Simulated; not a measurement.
# Cu2O8Ta4, r2SCAN: a self-consistent calculation at fixed positions

Program: an electronic-structure code (development build), plane waves with its own PAW datasets. The cell is a known structure type with other elements put in, at an estimated volume. It was generated, and needn't be a real material.

## Input

Lengths are in Å, energies in eV and positions fractional. Keys for the starting density, mixing and convergence are left out.

```yaml
crystal:
  lattice:
    - [0.0, 4.2395, 4.2395]
    - [4.2395, 0.0, 4.2395]
    - [4.2395, 4.2395, 0.0]
  atoms:
    - { symbol: Cu, position: [0.0, 0.0, 0.0] }
    - { symbol: Cu, position: [0.25, 0.25, 0.25] }
    - { symbol: O, position: [0.382, 0.382, 0.382] }
    - { symbol: O, position: [0.396, 0.868, 0.868] }
    - { symbol: O, position: [0.382, 0.382, 0.854] }
    - { symbol: O, position: [0.868, 0.396, 0.868] }
    - { symbol: O, position: [0.854, 0.382, 0.382] }
    - { symbol: O, position: [0.868, 0.868, 0.868] }
    - { symbol: O, position: [0.382, 0.854, 0.382] }
    - { symbol: O, position: [0.868, 0.868, 0.396] }
    - { symbol: Ta, position: [0.625, 0.625, 0.625] }
    - { symbol: Ta, position: [0.125, 0.625, 0.625] }
    - { symbol: Ta, position: [0.625, 0.625, 0.125] }
    - { symbol: Ta, position: [0.625, 0.125, 0.625] }
kpoints:
  mp_grid: { grid: [4, 4, 4], shift: [0.0, 0.0, 0.0] }
magnetization:
  spin_polarized: false
scf:
  occupations: { method: methfessel_paxton, width: 0.076 }
  lower_state_search: "off"
hamiltonian:
  pseudopotentials: { kind: paw }
  xc: r2scan
basis:
  ecutwfc: 500
```

## Result

- Free energy: -57594.1246 eV per cell, -4113.8660 eV per atom (its zero depends on the PAW datasets)
- Energy extrapolated to zero smearing: -57594.1256 eV per cell
- Valence electrons: 138
- k-points at the start of the run: 8
- Spin: not polarised

Electrons near each atom are the smooth valence density's integral over a sphere (radii in Å: Cu 1.40, O 0.95, Ta 1.40). The spheres may overlap, only waves up to 11 Å⁻¹ are summed, and the values aren't ionic charges.

| Atom | Electrons |
|---|---|
| Cu 1 | 19.24 |
| Cu 2 | 19.24 |
| O 3 | 5.87 |
| O 4 | 5.87 |
| O 5 | 5.87 |
| O 6 | 5.87 |
| O 7 | 5.87 |
| O 8 | 5.87 |
| O 9 | 5.87 |
| O 10 | 5.87 |
| Ta 11 | 11.87 |
| Ta 12 | 11.87 |
| Ta 13 | 11.87 |
| Ta 14 | 11.87 |

Long-wave Fourier components of the smooth valence density, as its integral over the cell times exp(-iG·r), in electrons:

| h k l | d, Å | Re | Im |
|---|---|---|---|
| 0 0 1 | 4.895 | 1.30 | -1.30 |
| 0 1 0 | 4.895 | 1.30 | -1.30 |
| 1 0 0 | 4.895 | 1.30 | -1.30 |
| 1 1 1 | 4.895 | 1.30 | 1.30 |
| 0 1 -1 | 2.998 | 29.5 | 0.00 |
| 1 0 -1 | 2.998 | 29.5 | 0.00 |
| 1 1 2 | 2.998 | 29.5 | 0.00 |
| 1 2 1 | 2.998 | 29.5 | 0.00 |
| 1 -1 0 | 2.998 | 29.5 | 0.00 |
| 2 1 1 | 2.998 | 29.5 | 0.00 |
| 0 1 2 | 2.557 | 20.6 | 20.6 |
| 0 2 1 | 2.557 | 20.6 | 20.6 |
| 1 0 2 | 2.557 | 20.6 | 20.6 |
| 1 1 -1 | 2.557 | 20.6 | -20.6 |

This state isn't known to be the ground state.
